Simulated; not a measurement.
# P2PrNi2, BLYP: a self-consistent calculation at fixed positions

Program: an electronic-structure code (development build), plane waves with its own PAW datasets. The cell is a known structure type with other elements put in, then strained and with its atoms displaced. It was generated, and needn't be a real material.

## Input

Lengths are in Å, energies in eV and positions fractional. Keys for the starting density, mixing and convergence are left out.

```yaml
crystal:
  lattice:
    - [0.013105, 4.211108, 0.0125]
    - [4.193734, 0.013105, -0.01315]
    - [2.118457, 2.097812, -4.774549]
  atoms:
    - { symbol: P, position: [0.378617, 0.397373, 0.24614] }
    - { symbol: P, position: [0.630576, 0.629551, 0.749273] }
    - { symbol: Pr, position: [0.008756, 0.001695, 0.004281] }
    - { symbol: Ni, position: [0.744768, 0.240476, 0.50881] }
    - { symbol: Ni, position: [0.239502, 0.746563, 0.506546] }
kpoints:
  mp_grid: { grid: [5, 5, 4], shift: [0.5, 0.0, 0.5] }
magnetization:
  spin_polarized: false
scf:
  occupations: { method: fermi_dirac }
  lower_state_search: "off"
hamiltonian:
  pseudopotentials: { kind: paw }
  xc: blyp
basis:
  ecutwfc: 420
```

## Result

- Free energy: -20173.7637 eV per cell, -4034.7527 eV per atom (its zero depends on the PAW datasets)
- Energy extrapolated to zero smearing: -20173.5359 eV per cell
- Valence electrons: 59
- k-points at the start of the run: 50
- Spin: not polarised

Electrons near each atom are the smooth valence density's integral over a sphere (radii in Å: P 1.39, Pr 1.40, Ni 1.38). The spheres may overlap, only waves up to 11 Å⁻¹ are summed, and the values aren't ionic charges.

| Atom | Electrons |
|---|---|
| P 1 | 4.73 |
| P 2 | 4.77 |
| Pr 3 | 10.43 |
| Ni 4 | 17.76 |
| Ni 5 | 17.76 |

Long-wave Fourier components of the smooth valence density, as its integral over the cell times exp(-iG·r), in electrons:

| h k l | d, Å | Re | Im |
|---|---|---|---|
| 0 0 1 | 4.774 | -22.9 | 1.30 |
| 1 0 0 | 3.861 | 4.21 | -0.29 |
| 0 1 1 | 3.849 | 3.51 | -0.02 |
| 1 0 1 | 3.844 | 2.88 | -0.56 |
| 0 1 0 | 3.831 | 4.06 | 0.28 |
| 1 1 1 | 2.981 | -18.2 | -2.03 |
| 1 -1 0 | 2.962 | -18.2 | -0.28 |
| 1 0 -1 | 2.546 | 5.70 | -0.22 |
| 0 1 2 | 2.543 | 6.10 | -0.37 |
| 1 0 2 | 2.532 | 6.56 | -0.49 |
| 1 1 2 | 2.529 | 29.0 | -0.64 |
| 1 1 0 | 2.528 | 29.1 | 1.98 |
| 0 1 -1 | 2.528 | 5.06 | -0.14 |
| 1 -1 -1 | 2.527 | 28.9 | 1.34 |

This state isn't known to be the ground state.
